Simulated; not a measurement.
# Se2KCo2, a composed functional: a self-consistent calculation at fixed positions

Program: an electronic-structure code (development build), plane waves with its own PAW datasets. The cell is a known structure type with other elements put in, at an estimated volume. It was generated, and needn't be a real material.

## Input

Lengths are in Å, energies in eV and positions fractional. Keys for the starting density, mixing and convergence are left out.

```yaml
crystal:
  lattice:
    - [0.0, 3.939351, 0.0]
    - [3.939351, 0.0, 0.0]
    - [1.969676, 1.969676, -6.782364]
  atoms:
    - { symbol: Se, position: [0.36, 0.36, 0.28] }
    - { symbol: Se, position: [0.64, 0.64, 0.72] }
    - { symbol: K, position: [0.0, 0.0, 0.0] }
    - { symbol: Co, position: [0.75, 0.25, 0.5] }
    - { symbol: Co, position: [0.25, 0.75, 0.5] }
kpoints:
  mp_grid: { grid: [5, 5, 3], shift: [0.0, 0.0, 0.0] }
magnetization:
  spin_polarized: false
scf:
  occupations: { method: fermi_dirac }
  lower_state_search: "off"
hamiltonian:
  pseudopotentials: { kind: paw }
  xc: { exchange: r2scan, correlation: pbe }
basis:
  ecutwfc: 500
```

## Result

- Free energy: -22761.3109 eV per cell, -4552.2622 eV per atom (its zero depends on the PAW datasets)
- Energy extrapolated to zero smearing: -22761.2038 eV per cell
- Valence electrons: 75
- k-points at the start of the run: 24
- Spin: not polarised

Electrons near each atom are the smooth valence density's integral over a sphere (radii in Å: Se 1.40, K 1.40, Co 1.39). The spheres may overlap, only waves up to 11 Å⁻¹ are summed, and the values aren't ionic charges.

| Atom | Electrons |
|---|---|
| Se 1 | 15.17 |
| Se 2 | 15.17 |
| K 3 | 7.83 |
| Co 4 | 16.51 |
| Co 5 | 16.51 |

Long-wave Fourier components of the smooth valence density, as its integral over the cell times exp(-iG·r), in electrons:

| h k l | d, Å | Re | Im |
|---|---|---|---|
| 0 0 1 | 6.782 | -29.6 | 0.00 |
| 0 1 1 | 3.783 | -9.80 | 0.00 |
| 1 0 1 | 3.783 | -9.80 | 0.00 |
| 0 1 0 | 3.783 | -9.80 | 0.00 |
| 1 0 0 | 3.783 | -9.80 | 0.00 |
| 0 0 2 | 3.391 | 10.4 | 0.00 |
| 0 1 2 | 2.970 | 23.8 | 0.00 |
| 0 1 -1 | 2.970 | 23.8 | 0.00 |
| 1 0 2 | 2.970 | 23.8 | 0.00 |
| 1 0 -1 | 2.970 | 23.8 | 0.00 |
| 1 -1 0 | 2.785 | 1.22 | 0.00 |
| 1 1 1 | 2.785 | 1.22 | 0.00 |
| 1 1 2 | 2.577 | 23.8 | 0.00 |
| 1 1 0 | 2.577 | 23.8 | 0.00 |

This state isn't known to be the ground state.
